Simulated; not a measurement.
# FeO3Ba, r2SCAN +U: a self-consistent calculation at fixed positions

Program: an electronic-structure code (development build), plane waves with its own PAW datasets. The cell is a known structure type with other elements put in, at an estimated volume. It was generated, and needn't be a real material.

## Input

Lengths are in Å, energies in eV and positions fractional. Keys for the starting density, mixing and convergence are left out.

```yaml
crystal:
  lattice:
    - [3.8976895, 0.0, 0.0]
    - [0.0, 3.8976895, 0.0]
    - [0.0, 0.0, 3.8976895]
  atoms:
    - { symbol: Fe, position: [0.0, 0.0, 0.0], spin: 4.0 }
    - { symbol: O, position: [0.5, 0.0, 0.0] }
    - { symbol: O, position: [0.0, 0.5, 0.0] }
    - { symbol: O, position: [0.0, 0.0, 0.5] }
    - { symbol: Ba, position: [0.5, 0.5, 0.5] }
kpoints:
  mp_grid: { grid: [5, 5, 5], shift: [0.0, 0.0, 0.0] }
magnetization:
  spin_polarized: true
scf:
  occupations: { method: fermi_dirac }
hamiltonian:
  pseudopotentials: { kind: paw }
  xc: r2scan
  hubbard:
    projectors: all-electron-ortho-atomic
    sites: [{ species: Fe, l: d, u_eff: 2.3 }]
basis:
  ecutwfc: 500
```

## Result

- Free energy: -12157.8986 eV per cell, -2431.5797 eV per atom (its zero depends on the PAW datasets)
- Energy extrapolated to zero smearing: -12157.8793 eV per cell
- Valence electrons: 44
- k-points at the start of the run: 10
- Spin: collinear
- Total spin moment of the cell: about 4.0 μB

Electrons near each atom are the smooth valence density's integral over a sphere (radii in Å: Fe 1.40, O 0.95, Ba 1.40). The spheres may overlap, only waves up to 11 Å⁻¹ are summed, and the values aren't ionic charges. The spin moments are the program's own, from other spheres that don't overlap.

| Atom | Electrons | Spin moment, μB |
|---|---|---|
| Fe 1 | 16.29 | 3.52 |
| O 2 | 5.72 | 0.06 |
| O 3 | 5.72 | 0.06 |
| O 4 | 5.72 | 0.06 |
| Ba 5 | 7.49 | 0.01 |

Eigenvalues of the Hubbard occupation matrices (spin up; spin down):

- Fe 1 3d: 0.88 0.88 1.00 1.00 1.00; 0.17 0.17 0.17 0.28 0.28

Long-wave Fourier components of the smooth valence density, as its integral over the cell times exp(-iG·r), in electrons:

| h k l | d, Å | Re | Im |
|---|---|---|---|
| 0 0 1 | 3.898 | 12.5 | 0.00 |
| 0 1 0 | 3.898 | 12.5 | 0.00 |
| 1 0 0 | 3.898 | 12.5 | 0.00 |
| 0 1 1 | 2.756 | 9.18 | 0.00 |
| 0 1 -1 | 2.756 | 9.18 | 0.00 |
| 1 0 1 | 2.756 | 9.18 | 0.00 |
| 1 0 -1 | 2.756 | 9.18 | 0.00 |
| 1 1 0 | 2.756 | 9.18 | 0.00 |
| 1 -1 0 | 2.756 | 9.18 | 0.00 |
| 1 1 1 | 2.250 | -3.01 | 0.00 |
| 1 1 -1 | 2.250 | -3.01 | 0.00 |
| 1 -1 1 | 2.250 | -3.01 | 0.00 |
| 1 -1 -1 | 2.250 | -3.01 | 0.00 |
| 0 0 2 | 1.949 | 17.7 | 0.00 |

This state isn't known to be the ground state.
